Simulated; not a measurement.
# O5NdBaCo2, r2SCAN: a self-consistent calculation at fixed positions

Program: an electronic-structure code (development build), plane waves with its own PAW datasets. The cell is disordered. It was generated, and needn't be a real material.

## Input

Lengths are in Å, energies in eV and positions fractional. Keys for the starting density, mixing and convergence are left out.

```yaml
crystal:
  lattice:
    - [5.231412, 0.576123, 0.723197]
    - [0.306106, 4.531604, 0.809426]
    - [0.726214, -0.03489, 5.543756]
  atoms:
    - { symbol: O, position: [0.354861, 0.726228, 0.422065] }
    - { symbol: O, position: [0.408971, 0.384191, 0.335262] }
    - { symbol: O, position: [0.673976, 0.408919, 0.027118] }
    - { symbol: O, position: [0.633767, 0.328815, 0.757459] }
    - { symbol: O, position: [0.23909, 0.066566, 0.511162] }
    - { symbol: Nd, position: [0.343705, 0.907045, 0.975046] }
    - { symbol: Ba, position: [0.773737, 0.940381, 0.420408] }
    - { symbol: Co, position: [0.01472, 0.450692, 0.118576] }
    - { symbol: Co, position: [0.11239, 0.4531, 0.671262] }
kpoints:
  mp_grid: { grid: [4, 4, 4], shift: [0.0, 0.0, 0.5] }
magnetization:
  spin_polarized: false
scf:
  occupations: { method: fermi_dirac }
  lower_state_search: standard
hamiltonian:
  pseudopotentials: { kind: paw }
  xc: r2scan
basis:
  ecutwfc: 500
```

## Result

- Free energy: -26400.4943 eV per cell, -2933.3883 eV per atom (its zero depends on the PAW datasets)
- Energy extrapolated to zero smearing: -26400.1908 eV per cell
- Valence electrons: 88
- k-points at the start of the run: 32
- Spin: not polarised

Electrons near each atom are the smooth valence density's integral over a sphere (radii in Å: O 0.95, Nd 1.40, Ba 1.40, Co 1.39). The spheres may overlap, only waves up to 11 Å⁻¹ are summed, and the values aren't ionic charges.

| Atom | Electrons |
|---|---|
| O 1 | 5.61 |
| O 2 | 5.52 |
| O 3 | 5.49 |
| O 4 | 5.48 |
| O 5 | 5.58 |
| Nd 6 | 11.47 |
| Ba 7 | 7.48 |
| Co 8 | 16.56 |
| Co 9 | 16.51 |

Long-wave Fourier components of the smooth valence density, as the integral over the cell of the density times exp(-iG·r), in electrons:

| h k l | d, Å | Re | Im |
|---|---|---|---|
| 0 0 1 | 5.348 | 1.02 | -0.78 |
| 1 0 0 | 5.063 | 8.34 | -17.1 |
| 0 1 0 | 4.484 | -21.4 | -9.31 |
| 1 0 1 | 4.205 | 6.07 | 6.71 |
| 0 1 1 | 3.685 | -2.44 | -3.29 |
| 1 1 0 | 3.655 | -14.2 | -4.53 |
| 1 1 1 | 3.505 | -3.39 | -14.8 |
| 1 0 -1 | 3.308 | -0.87 | 5.85 |
| 0 1 -1 | 3.232 | -10.5 | -0.33 |
| 1 -1 0 | 3.122 | -21.7 | 6.11 |
| 1 -1 1 | 2.761 | -13.5 | -11.5 |
| 1 1 -1 | 2.689 | 0.84 | -9.47 |
| 0 0 2 | 2.674 | 5.39 | -12.5 |
| 1 -1 -1 | 2.636 | -13.0 | -5.17 |

This state isn't known to be the ground state. Spin polarisation was switched off, and a magnetic state may lie much lower.
